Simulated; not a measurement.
# Co4Pd4Eu4, a composed functional: a self-consistent calculation at fixed positions

Program: an electronic-structure code (development build), plane waves with its own PAW datasets. The cell is a known structure type with other elements put in, at an estimated volume. It was generated, and needn't be a real material.

## Input

Lengths are in Å, energies in eV and positions fractional. Keys for the starting density, mixing and convergence are left out.

```yaml
crystal:
  lattice:
    - [6.926755, 0.0, 0.0]
    - [0.0, 4.084176, 0.0]
    - [0.0, 0.0, 8.020698]
  atoms:
    - { symbol: Co, position: [0.14035, 0.25, 0.06277] }
    - { symbol: Co, position: [0.35965, 0.75, 0.56277] }
    - { symbol: Co, position: [0.64035, 0.25, 0.43723] }
    - { symbol: Co, position: [0.85965, 0.75, 0.93723] }
    - { symbol: Pd, position: [0.2651, 0.25, 0.37271] }
    - { symbol: Pd, position: [0.2349, 0.75, 0.87271] }
    - { symbol: Pd, position: [0.7651, 0.25, 0.12729] }
    - { symbol: Pd, position: [0.7349, 0.75, 0.62729] }
    - { symbol: Eu, position: [0.033, 0.25, 0.68027] }
    - { symbol: Eu, position: [0.467, 0.75, 0.18027] }
    - { symbol: Eu, position: [0.533, 0.25, 0.81973] }
    - { symbol: Eu, position: [0.967, 0.75, 0.31973] }
kpoints:
  mp_grid: { grid: [3, 5, 3], shift: [0.5, 0.5, 0.5] }
magnetization:
  spin_polarized: false
scf:
  occupations: { method: gaussian, width: 0.0495 }
  lower_state_search: standard
hamiltonian:
  pseudopotentials: { kind: paw }
  xc: { exchange: r2scan, correlation: pbesol }
basis:
  ecutwfc: 500
```

## Result

- Free energy: -83654.9160 eV per cell, -6971.2430 eV per atom (its zero depends on the PAW datasets)
- Energy extrapolated to zero smearing: -83654.9104 eV per cell
- Valence electrons: 208
- k-points at the start of the run: 12
- Spin: not polarised

Electrons near each atom are the smooth valence density's integral over a sphere (radii in Å: Co 1.39, Pd 1.40, Eu 1.40). The spheres may overlap, only waves up to 11 Å⁻¹ are summed, and the values aren't ionic charges.

| Atom | Electrons |
|---|---|
| Co 1 | 16.47 |
| Co 2 | 16.47 |
| Co 3 | 16.47 |
| Co 4 | 16.47 |
| Pd 5 | 17.50 |
| Pd 6 | 17.50 |
| Pd 7 | 17.50 |
| Pd 8 | 17.50 |
| Eu 9 | 14.77 |
| Eu 10 | 14.77 |
| Eu 11 | 14.77 |
| Eu 12 | 14.77 |

Long-wave Fourier components of the smooth valence density, as its integral over the cell times exp(-iG·r), in electrons:

| h k l | d, Å | Re | Im |
|---|---|---|---|
| 1 0 1 | 5.242 | 17.4 | 0.00 |
| 1 0 -1 | 5.242 | 17.4 | 0.00 |
| 0 0 2 | 4.010 | 8.09 | 0.00 |
| 0 1 1 | 3.639 | -19.2 | 0.00 |
| 0 1 -1 | 3.639 | 19.2 | 0.00 |
| 1 0 2 | 3.471 | 15.0 | 0.00 |
| 1 0 -2 | 3.471 | -15.0 | 0.00 |
| 2 0 0 | 3.463 | -22.0 | 0.00 |
| 1 1 1 | 3.222 | 0.39 | 0.00 |
| 1 1 -1 | 3.222 | 0.39 | 0.00 |
| 1 -1 1 | 3.222 | -0.39 | 0.00 |
| 1 -1 -1 | 3.222 | -0.39 | 0.00 |
| 2 0 1 | 3.180 | 1.56 | 0.00 |
| 2 0 -1 | 3.180 | -1.56 | 0.00 |

This state isn't known to be the ground state.
